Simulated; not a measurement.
# F6MnPt, r2SCAN +U: a self-consistent calculation at fixed positions

Program: an electronic-structure code (development build), plane waves with its own PAW datasets. The cell is a known structure type with other elements put in, at an estimated volume. It was generated, and needn't be a real material.

## Input

Lengths are in Å, energies in eV and positions fractional. Keys for the starting density, mixing and convergence are left out.

```yaml
crystal:
  lattice:
    - [4.96247548, 0.0, 0.0]
    - [-2.48123774, 4.2976311, 0.0]
    - [-2.48123774, 1.4325437, 4.72621033]
  atoms:
    - { symbol: F, position: [0.248, 0.085, 0.787] }
    - { symbol: F, position: [0.915, 0.376, 0.787] }
    - { symbol: F, position: [0.624, 0.752, 0.787] }
    - { symbol: F, position: [0.752, 0.915, 0.213] }
    - { symbol: F, position: [0.085, 0.624, 0.213] }
    - { symbol: F, position: [0.376, 0.248, 0.213] }
    - { symbol: Mn, position: [0.5, 0.5, 0.5] }
    - { symbol: Pt, position: [0.0, 0.0, 0.0] }
kpoints:
  mp_grid: { grid: [5, 5, 4], shift: [0.0, 0.0, 0.0] }
magnetization:
  spin_polarized: true
scf:
  occupations: { method: tetrahedron }
hamiltonian:
  pseudopotentials: { kind: paw }
  xc: r2scan
  hubbard:
    projectors: all-electron-ortho-atomic
    sites: [{ species: Mn, l: d, u_eff: 1.25 }]
basis:
  ecutwfc: 500
```

## Result

- Free energy: -21297.5577 eV per cell, -2662.1947 eV per atom (its zero depends on the PAW datasets)
- Valence electrons: 75
- k-points at the start of the run: 51
- Spin: collinear
- Total spin moment of the cell: about 5.0 μB

Electrons near each atom are the smooth valence density's integral over a sphere (radii in Å: F 0.96, Mn 1.40, Pt 1.40). The spheres may overlap, only waves up to 11 Å⁻¹ are summed, and the values aren't ionic charges. The spin moments are the program's own, from other spheres that don't overlap.

| Atom | Electrons | Spin moment, μB |
|---|---|---|
| F 1 | 6.82 | 0.02 |
| F 2 | 6.82 | 0.02 |
| F 3 | 6.82 | 0.02 |
| F 4 | 6.82 | 0.02 |
| F 5 | 6.82 | 0.02 |
| F 6 | 6.82 | 0.02 |
| Mn 7 | 13.89 | 4.29 |
| Pt 8 | 18.54 | 0.03 |

Eigenvalues of the Hubbard occupation matrices (spin up; spin down):

- Mn 7 3d: 0.98 0.98 1.00 1.00 1.00; 0.02 0.02 0.03 0.07 0.07

Long-wave Fourier components of the smooth valence density, as its integral over the cell times exp(-iG·r), in electrons:

| h k l | d, Å | Re | Im |
|---|---|---|---|
| 0 0 1 | 4.726 | 10.5 | 0.00 |
| 0 1 0 | 4.113 | 3.31 | 0.00 |
| 1 0 0 | 4.113 | 3.31 | 0.00 |
| 1 -1 -1 | 4.113 | 3.31 | 0.00 |
| 0 1 1 | 3.675 | 26.4 | 0.00 |
| 1 0 -1 | 3.675 | 26.4 | 0.00 |
| 1 -1 0 | 3.675 | 26.4 | 0.00 |
| 0 1 -1 | 2.735 | 17.7 | 0.00 |
| 1 0 1 | 2.735 | 17.7 | 0.00 |
| 1 -1 -2 | 2.735 | 17.7 | 0.00 |
| 1 1 0 | 2.481 | 3.75 | 0.00 |
| 1 -2 -1 | 2.481 | 3.75 | 0.00 |
| 2 -1 -1 | 2.481 | 3.75 | 0.00 |
| 0 1 2 | 2.367 | -1.12 | 0.00 |

This state isn't known to be the ground state.
